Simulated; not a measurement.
# Cl4F12, a composed functional: a self-consistent calculation at fixed positions

Program: an electronic-structure code (development build), plane waves with its own PAW datasets. The cell is a slab in vacuum. It was generated, and needn't be a real material.

## Input

Lengths are in Å, energies in eV and positions fractional. Keys for the starting density, mixing and convergence are left out.

```yaml
crystal:
  lattice:
    - [9.075213, 0.0, 0.0]
    - [-0.202587, 6.269175, 0.0]
    - [0.0, 0.0, 20.63576669]
  atoms:
    - { symbol: Cl, position: [0.165688, 0.243232, 0.41680108] }
    - { symbol: Cl, position: [0.345307, 0.73867, 0.53380299] }
    - { symbol: Cl, position: [0.645203, 0.221085, 0.58478253] }
    - { symbol: Cl, position: [0.839062, 0.72489, 0.48136577] }
    - { symbol: F, position: [0.039294, 0.235032, 0.58385943] }
    - { symbol: F, position: [0.442876, 0.747842, 0.46869495] }
    - { symbol: F, position: [0.55327, 0.259949, 0.42439858] }
    - { symbol: F, position: [0.94654, 0.746285, 0.54125036] }
    - { symbol: F, position: [0.134772, 0.53059, 0.41964778] }
    - { symbol: F, position: [0.340747, 0.4618, 0.53067013] }
    - { symbol: F, position: [0.649502, 0.957857, 0.58722728] }
    - { symbol: F, position: [0.841944, 0.039764, 0.47503406] }
    - { symbol: F, position: [0.849823, 0.458209, 0.47494317] }
    - { symbol: F, position: [0.633958, 0.528201, 0.58809381] }
    - { symbol: F, position: [0.345623, 0.038429, 0.53039206] }
    - { symbol: F, position: [0.144106, 0.952297, 0.41190619] }
kpoints:
  mp_grid: { grid: [2, 3, 1], shift: [0.5, 0.0, 0.0] }
magnetization:
  spin_polarized: false
scf:
  occupations: { method: gaussian, width: 0.018 }
  lower_state_search: "off"
hamiltonian:
  pseudopotentials: { kind: paw }
  xc:
    exchange: { pbe: { weight: 1.0, kappa: 1.131, mu: 0.2744 } }
    correlation: lyp
efield:
  axis: 3
  dipole_correction: true
  amplitude: -0.225
basis:
  ecutwfc: 420
```

## Result

- Free energy: -14141.8167 eV per cell, -883.8635 eV per atom (its zero depends on the PAW datasets)
- Energy extrapolated to zero smearing: -14141.8054 eV per cell
- Valence electrons: 112
- k-points at the start of the run: 3
- Spin: not polarised

Electrons near each atom are the smooth valence density's integral over a sphere (radii in Å: Cl 1.28, F 0.96). The spheres may overlap, only waves up to 11 Å⁻¹ are summed, and the values aren't ionic charges.

| Atom | Electrons |
|---|---|
| Cl 1 | 6.04 |
| Cl 2 | 6.74 |
| Cl 3 | 6.31 |
| Cl 4 | 6.88 |
| F 5 | 6.37 |
| F 6 | 6.68 |
| F 7 | 6.35 |
| F 8 | 6.71 |
| F 9 | 6.54 |
| F 10 | 6.62 |
| F 11 | 6.66 |
| F 12 | 6.53 |
| F 13 | 6.64 |
| F 14 | 6.54 |
| F 15 | 6.56 |
| F 16 | 6.53 |

Long-wave Fourier components of the smooth valence density, as its integral over the cell times exp(-iG·r), in electrons:

| h k l | d, Å | Re | Im |
|---|---|---|---|
| 0 0 1 | 20.636 | -102 | 2.24 |
| 0 0 2 | 10.318 | 76.7 | -3.65 |
| 1 0 0 | 9.070 | -0.30 | 0.12 |
| 1 0 1 | 8.304 | -9.22 | -6.94 |
| 1 0 -1 | 8.304 | 9.80 | 6.72 |
| 0 0 3 | 6.879 | -42.8 | 3.78 |
| 1 0 2 | 6.812 | 14.4 | 11.5 |
| 1 0 -2 | 6.812 | -14.9 | -11.2 |
| 0 1 0 | 6.269 | -0.24 | -1.03 |
| 0 1 1 | 5.998 | 0.14 | -0.31 |
| 0 1 -1 | 5.998 | 0.88 | -1.37 |
| 1 0 3 | 5.481 | -12.8 | -12.6 |
| 1 0 -3 | 5.481 | 13.2 | 12.0 |
| 0 1 2 | 5.358 | -0.26 | 4.58 |

This state isn't known to be the ground state.
